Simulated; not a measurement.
# Sr2O6NH3, a composed functional: a self-consistent calculation at fixed positions

Program: an electronic-structure code (development build), plane waves with its own PAW datasets. The cell is strained, with displaced atoms. It was generated, and needn't be a real material.

## Input

Lengths are in Å, energies in eV and positions fractional. Keys for the starting density, mixing and convergence are left out.

```yaml
crystal:
  lattice:
    - [3.503205, 5.783859, -0.01585]
    - [-3.464108, 5.761286, 0.070371]
    - [-0.046461, 0.016962, 3.613098]
  atoms:
    - { symbol: Sr, position: [0.660247, 0.663886, 0.013412] }
    - { symbol: Sr, position: [0.33759, 0.319273, 0.00756] }
    - { symbol: O, position: [0.004463, 0.188772, 0.004627] }
    - { symbol: O, position: [0.181733, 0.825734, 0.000337] }
    - { symbol: O, position: [0.807036, 0.013618, 0.029997] }
    - { symbol: "N", position: [0.994902, 0.99066, 0.017522] }
    - { symbol: O, position: [0.466902, 0.994427, 0.483497] }
    - { symbol: O, position: [0.979269, 0.549394, 0.48335] }
    - { symbol: O, position: [0.542711, 0.474526, 0.474389] }
    - { symbol: H, position: [0.3032, 0.997901, 0.500582] }
    - { symbol: H, position: [0.990651, 0.690388, 0.510246] }
    - { symbol: H, position: [0.693792, 0.304055, 0.501515] }
kpoints:
  mp_grid: { grid: [3, 3, 5], shift: [0.5, 0.5, 0.5] }
magnetization:
  spin_polarized: false
scf:
  occupations: { method: fermi_dirac, width: 0.0404 }
  lower_state_search: "off"
hamiltonian:
  pseudopotentials: { kind: paw }
  xc: { exchange: rpw86, correlation: pbe }
basis:
  ecutwfc: 420
```

## Result

- Free energy: -11042.0665 eV per cell, -920.1722 eV per atom (its zero depends on the PAW datasets)
- Energy extrapolated to zero smearing: -11042.0665 eV per cell
- Valence electrons: 64
- k-points at the start of the run: 23
- Spin: not polarised

Electrons near each atom are the smooth valence density's integral over a sphere (radii in Å: Sr 1.40, O 0.95, N 1.02, H 0.66). The spheres may overlap, only waves up to 11 Å⁻¹ are summed, and the values aren't ionic charges.

| Atom | Electrons |
|---|---|
| Sr 1 | 8.05 |
| Sr 2 | 7.99 |
| O 3 | 5.79 |
| O 4 | 5.99 |
| O 5 | 6.06 |
| N 6 | 6.64 |
| O 7 | 5.70 |
| O 8 | 5.78 |
| O 9 | 5.69 |
| H 10 | 0.79 |
| H 11 | 1.01 |
| H 12 | 0.75 |

Long-wave Fourier components of the smooth valence density, as its integral over the cell times exp(-iG·r), in electrons:

| h k l | d, Å | Re | Im |
|---|---|---|---|
| 1 0 0 | 5.982 | 0.65 | 1.22 |
| 0 1 0 | 5.946 | 1.89 | 0.19 |
| 1 1 0 | 5.772 | 0.96 | -1.65 |
| 0 0 1 | 3.612 | 12.3 | -4.00 |
| 1 -1 0 | 3.483 | 8.62 | -1.87 |
| 2 1 0 | 3.378 | 7.75 | 1.16 |
| 1 2 0 | 3.359 | 8.70 | 1.09 |
| 0 1 1 | 3.124 | 10.9 | -1.70 |
| 1 0 -1 | 3.115 | 8.97 | -1.21 |
| 1 1 1 | 3.075 | 10.9 | 0.05 |
| 1 0 1 | 3.070 | 11.1 | -0.59 |
| 0 1 -1 | 3.051 | 10.8 | -1.24 |
| 1 1 -1 | 3.049 | 10.1 | 0.55 |
| 2 0 0 | 2.991 | 9.14 | 0.14 |

This state isn't known to be the ground state.
